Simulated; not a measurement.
# CdSnLa2Se4, PBE: a self-consistent calculation at fixed positions

Program: an electronic-structure code (development build), plane waves with its own PAW datasets. The cell is a known structure type with other elements put in, at an estimated volume. It was generated, and needn't be a real material.

## Input

Lengths are in Å, energies in eV and positions fractional. Keys for the starting density, mixing and convergence are left out.

```yaml
crystal:
  lattice:
    - [4.998657, 5.073513, 0.0]
    - [4.998657, -5.073513, 0.0]
    - [5.006304, 0.0, -5.036106]
  atoms:
    - { symbol: Cd, position: [0.0054, 0.9946, 0.5] }
    - { symbol: Sn, position: [0.25505, 0.74495, 0.0] }
    - { symbol: La, position: [0.7966, 0.2034, 0.0] }
    - { symbol: La, position: [0.5373, 0.4627, 0.5] }
    - { symbol: Se, position: [0.6156, 0.8502, 0.9741] }
    - { symbol: Se, position: [0.1498, 0.3844, 0.0259] }
    - { symbol: Se, position: [0.3335, 0.0803, 0.5618] }
    - { symbol: Se, position: [0.9197, 0.6665, 0.4382] }
kpoints:
  mp_grid: { grid: [3, 3, 4], shift: [0.0, 0.0, 0.0] }
magnetization:
  spin_polarized: false
scf:
  occupations: { method: fermi_dirac }
  lower_state_search: "off"
hamiltonian:
  pseudopotentials: { kind: paw }
  xc: pbe
basis:
  ecutwfc: 420
```

## Result

- Free energy: -48660.6129 eV per cell, -6082.5766 eV per atom (its zero depends on the PAW datasets)
- Energy extrapolated to zero smearing: -48660.4914 eV per cell
- Valence electrons: 120
- k-points at the start of the run: 14
- Spin: not polarised

Electrons near each atom are the smooth valence density's integral over a sphere (radii in Å: Cd 1.40, Sn 1.40, La 1.40, Se 1.40). The spheres may overlap, only waves up to 11 Å⁻¹ are summed, and the values aren't ionic charges.

| Atom | Electrons |
|---|---|
| Cd 1 | 18.72 |
| Sn 2 | 12.42 |
| La 3 | 8.16 |
| La 4 | 8.26 |
| Se 5 | 15.12 |
| Se 6 | 15.12 |
| Se 7 | 15.14 |
| Se 8 | 15.14 |

Long-wave Fourier components of the smooth valence density, as its integral over the cell times exp(-iG·r), in electrons:

| h k l | d, Å | Re | Im |
|---|---|---|---|
| 0 1 1 | 5.818 | -11.3 | 12.9 |
| 1 0 1 | 5.818 | -11.3 | -12.9 |
| 0 1 0 | 5.812 | 14.9 | 10.4 |
| 1 0 0 | 5.812 | 14.9 | -10.4 |
| 1 -1 0 | 5.074 | 8.52 | 0.17 |
| 0 0 1 | 5.036 | -4.25 | 0.00 |
| 1 1 1 | 4.999 | -4.34 | 0.00 |
| 1 -1 1 | 3.574 | -30.3 | 53.0 |
| 1 -1 -1 | 3.574 | -30.3 | 53.0 |
| 0 2 1 | 3.561 | -35.6 | 39.5 |
| 2 0 1 | 3.561 | -35.6 | -39.5 |
| 1 1 2 | 3.550 | -9.85 | 0.00 |
| 1 1 0 | 3.545 | -9.97 | 0.00 |
| 1 -2 -1 | 3.054 | -11.2 | -2.29 |

This state isn't known to be the ground state.
